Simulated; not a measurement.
# Ba2Ti2O6, r2SCAN +U: a self-consistent calculation at fixed positions

Program: an electronic-structure code (development build), plane waves with its own PAW datasets. The cell matches entry 9014179 of the Crystallography Open Database, at 1.032 times its volume per atom.

## Input

Lengths are in Å, energies in eV and positions fractional. Keys for the starting density, mixing and convergence are left out.

```yaml
crystal:
  lattice:
    - [4.05846751, 4.04757479, 0.0]
    - [4.03670228, -4.04757479, 0.0]
    - [0.01088261, 0.0108523, 4.04755458]
  atoms:
    - { symbol: Ba, position: [0.0, 0.0, 0.0] }
    - { symbol: Ba, position: [0.5, 0.5, 0.0] }
    - { symbol: Ti, position: [0.4864, 0.0, 0.4864] }
    - { symbol: Ti, position: [0.9864, 0.5, 0.4864] }
    - { symbol: O, position: [0.0093, 0.5, 0.0181] }
    - { symbol: O, position: [0.5093, 0.0, 0.0181] }
    - { symbol: O, position: [0.2637, 0.7544, 0.5093] }
    - { symbol: O, position: [0.7637, 0.2544, 0.5093] }
    - { symbol: O, position: [0.2637, 0.2456, 0.5093] }
    - { symbol: O, position: [0.7637, 0.7456, 0.5093] }
kpoints:
  mp_grid: { grid: [3, 3, 5], shift: [0.0, 0.5, 0.5] }
magnetization:
  spin_polarized: false
scf:
  occupations: { method: cold, width: 0.1187 }
hamiltonian:
  pseudopotentials: { kind: paw }
  xc: r2scan
  hubbard:
    projectors: all-electron-ortho-atomic
    sites: [{ species: Ti, l: d, u: 5.78, j: 0.97 }]
basis:
  ecutwfc: 500
```

## Result

- Free energy: -20359.5288 eV per cell, -2035.9529 eV per atom (its zero depends on the PAW datasets)
- Energy extrapolated to zero smearing: -20359.5288 eV per cell
- Valence electrons: 80
- k-points at the start of the run: 16
- Spin: not polarised

Electrons near each atom are the smooth valence density's integral over a sphere (radii in Å: Ba 1.40, Ti 1.40, O 0.95). The spheres may overlap, only waves up to 11 Å⁻¹ are summed, and the values aren't ionic charges.

| Atom | Electrons |
|---|---|
| Ba 1 | 7.41 |
| Ba 2 | 7.41 |
| Ti 3 | 11.57 |
| Ti 4 | 11.57 |
| O 5 | 5.76 |
| O 6 | 5.76 |
| O 7 | 5.76 |
| O 8 | 5.76 |
| O 9 | 5.76 |
| O 10 | 5.76 |

Eigenvalues of the Hubbard occupation matrices (for one spin):

- Ti 3 3d: 0.16 0.16 0.16 0.28 0.28
- Ti 4 3d: 0.16 0.16 0.16 0.28 0.28

Long-wave Fourier components of the smooth valence density, as its integral over the cell times exp(-iG·r), in electrons:

| h k l | d, Å | Re | Im |
|---|---|---|---|
| 1 1 0 | 4.048 | -16.9 | -1.47 |
| 1 -1 0 | 4.048 | -16.9 | -1.47 |
| 0 0 1 | 4.048 | -16.9 | -1.47 |
| 2 0 0 | 2.866 | 11.0 | 4.42 |
| 1 1 1 | 2.866 | 11.0 | 4.42 |
| 1 -1 1 | 2.866 | 11.0 | 4.42 |
| 0 2 0 | 2.858 | 10.9 | 0.00 |
| 1 1 -1 | 2.858 | 10.9 | 0.00 |
| 1 -1 -1 | 2.858 | 10.9 | 0.00 |
| 2 0 1 | 2.343 | 14.5 | -8.12 |
| 2 0 -1 | 2.335 | 14.6 | -2.72 |
| 0 2 1 | 2.335 | 14.6 | -2.72 |
| 0 2 -1 | 2.335 | 14.6 | 2.72 |
| 2 2 0 | 2.024 | 29.9 | -1.27 |

This state isn't known to be the ground state.
